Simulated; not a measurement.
# Ba3NiZn2O9, BLYP: a self-consistent calculation at fixed positions

Program: an electronic-structure code (development build), plane waves with its own PAW datasets. The cell is a known structure type with other elements put in, then strained and with its atoms displaced. It was generated, and needn't be a real material.

## Input

Lengths are in Å, energies in eV and positions fractional. Keys for the starting density, mixing and convergence are left out.

```yaml
crystal:
  lattice:
    - [5.792035, -0.010829, -0.00343]
    - [-2.90539, 5.051033, 0.005033]
    - [-0.004217, 0.00471, 7.069042]
  atoms:
    - { symbol: Ba, position: [0.31372, 0.665742, 0.677413] }
    - { symbol: Ba, position: [0.641948, 0.316587, 0.321866] }
    - { symbol: Ba, position: [0.994076, 0.99927, 0.997009] }
    - { symbol: Ni, position: [0.048571, 0.02931, 0.51446] }
    - { symbol: Zn, position: [0.341752, 0.672179, 0.202934] }
    - { symbol: Zn, position: [0.657351, 0.358899, 0.825525] }
    - { symbol: O, position: [0.534851, 0.993708, 0.009805] }
    - { symbol: O, position: [0.002756, 0.48992, 0.983317] }
    - { symbol: O, position: [0.515111, 0.509539, 0.005049] }
    - { symbol: O, position: [0.194577, 0.350921, 0.310887] }
    - { symbol: O, position: [0.626404, 0.788114, 0.328004] }
    - { symbol: O, position: [0.196576, 0.84158, 0.31639] }
    - { symbol: O, position: [0.344597, 0.191175, 0.705307] }
    - { symbol: O, position: [0.850161, 0.680551, 0.666603] }
    - { symbol: O, position: [0.821675, 0.156213, 0.667529] }
kpoints:
  mp_grid: { grid: [4, 4, 3], shift: [0.0, 0.5, 0.5] }
magnetization:
  spin_polarized: false
scf:
  occupations: { method: fermi_dirac }
  lower_state_search: "off"
hamiltonian:
  pseudopotentials: { kind: paw }
  xc: blyp
basis:
  ecutwfc: 420
```

## Result

- Free energy: -35531.7477 eV per cell, -2368.7832 eV per atom (its zero depends on the PAW datasets)
- Energy extrapolated to zero smearing: -35531.4850 eV per cell
- Valence electrons: 126
- k-points at the start of the run: 24
- Spin: not polarised

Electrons near each atom are the smooth valence density's integral over a sphere (radii in Å: Ba 1.40, Ni 1.38, Zn 1.40, O 0.95). The spheres may overlap, only waves up to 11 Å⁻¹ are summed, and the values aren't ionic charges.

| Atom | Electrons |
|---|---|
| Ba 1 | 7.38 |
| Ba 2 | 7.39 |
| Ba 3 | 7.41 |
| Ni 4 | 17.36 |
| Zn 5 | 13.04 |
| Zn 6 | 12.13 |
| O 7 | 5.49 |
| O 8 | 5.50 |
| O 9 | 5.53 |
| O 10 | 5.61 |
| O 11 | 5.63 |
| O 12 | 5.62 |
| O 13 | 5.64 |
| O 14 | 5.55 |
| O 15 | 5.49 |

Long-wave Fourier components of the smooth valence density, as its integral over the cell times exp(-iG·r), in electrons:

| h k l | d, Å | Re | Im |
|---|---|---|---|
| 0 0 1 | 7.069 | -4.82 | 0.84 |
| 0 1 0 | 5.046 | 3.27 | -1.10 |
| 1 -1 0 | 5.032 | 7.74 | -1.14 |
| 1 0 0 | 5.015 | 0.96 | -5.44 |
| 0 1 1 | 4.109 | -2.64 | 1.43 |
| 0 1 -1 | 4.104 | -33.0 | -0.12 |
| 1 -1 -1 | 4.102 | -32.7 | -1.60 |
| 1 -1 1 | 4.096 | -0.12 | 4.03 |
| 1 0 -1 | 4.091 | -1.65 | 1.05 |
| 1 0 1 | 4.090 | -32.2 | 12.4 |
| 0 0 2 | 3.534 | -3.72 | 0.01 |
| 1 -2 0 | 2.913 | 25.3 | 4.65 |
| 1 1 0 | 2.904 | 25.1 | -6.13 |
| 0 1 2 | 2.897 | 25.3 | -9.04 |

This state isn't known to be the ground state.
